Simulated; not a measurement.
# Cu2Bi2S4, PBEsol: a self-consistent calculation at fixed positions

Program: an electronic-structure code (development build), plane waves with its own PAW datasets. The cell is a known structure type with other elements put in, at an estimated volume. It was generated, and needn't be a real material.

## Input

Lengths are in Å, energies in eV and positions fractional. Keys for the starting density, mixing and convergence are left out.

```yaml
crystal:
  lattice:
    - [1.15644984, -3.72436161, 0.0]
    - [0.0, 4.08343564, -6.64519399]
    - [5.41898148, 3.72436161, 0.0]
  atoms:
    - { symbol: Cu, position: [0.0, 0.0, 0.0], spin: 1, spin_axis: [-0.30528, 0.65833, -0.68804] }
    - { symbol: Cu, position: [0.0, 0.5, 0.0], spin: 1, spin_axis: [0.00273, -0.73142, -0.68192] }
    - { symbol: Bi, position: [0.5, 0.25, 0.5] }
    - { symbol: Bi, position: [0.5, 0.75, 0.5] }
    - { symbol: S, position: [0.26, 0.37, 0.78] }
    - { symbol: S, position: [0.26, 0.87, 0.78] }
    - { symbol: S, position: [0.74, 0.13, 0.22] }
    - { symbol: S, position: [0.74, 0.63, 0.22] }
kpoints:
  mp_grid: { grid: [5, 3, 3], shift: [0.5, 0.0, 0.0] }
magnetization:
  noncollinear: true
  spin_orbit: false
scf:
  occupations: { method: fermi_dirac, width: 0.1184 }
hamiltonian:
  pseudopotentials: { kind: paw }
  xc: pbesol
basis:
  ecutwfc: 420
```

## Result

- Free energy: -41202.6157 eV per cell, -5150.3270 eV per atom (its zero depends on the PAW datasets)
- Energy extrapolated to zero smearing: -41202.6005 eV per cell
- Valence electrons: 92
- k-points at the start of the run: 23
- Spin: spinor wavefunctions, with every site's spin moment under 0.01 μB

Electrons near each atom are the smooth valence density's integral over a sphere (radii in Å: Cu 1.40, Bi 1.40, S 1.32). The spheres may overlap, only waves up to 11 Å⁻¹ are summed, and the values aren't ionic charges.

| Atom | Electrons |
|---|---|
| Cu 1 | 18.21 |
| Cu 2 | 18.21 |
| Bi 3 | 12.68 |
| Bi 4 | 12.68 |
| S 5 | 5.24 |
| S 6 | 5.24 |
| S 7 | 5.24 |
| S 8 | 5.24 |

Long-wave Fourier components of the smooth valence density, as the integral over the cell of the density times exp(-iG·r), in electrons:

| h k l | d, Å | Re | Im |
|---|---|---|---|
| 0 0 1 | 6.178 | 14.1 | 0.00 |
| 0 2 0 | 3.323 | 12.3 | 0.00 |
| 1 0 0 | 3.323 | 12.3 | 0.00 |
| 1 -2 -1 | 3.323 | 12.3 | 0.00 |
| 0 2 1 | 3.173 | 35.1 | 0.00 |
| 1 0 -1 | 3.173 | 35.1 | 0.00 |
| 1 -2 0 | 3.173 | 35.1 | 0.00 |
| 0 0 2 | 3.089 | 35.4 | 0.00 |
| 0 2 -1 | 2.729 | 50.3 | 0.00 |
| 1 0 1 | 2.729 | 50.3 | 0.00 |
| 1 -2 -2 | 2.729 | 50.3 | 0.00 |
| 0 2 2 | 2.497 | 11.9 | 0.00 |
| 1 0 -2 | 2.497 | 11.9 | 0.00 |
| 1 -2 1 | 2.497 | 11.9 | 0.00 |

This state isn't known to be the ground state.
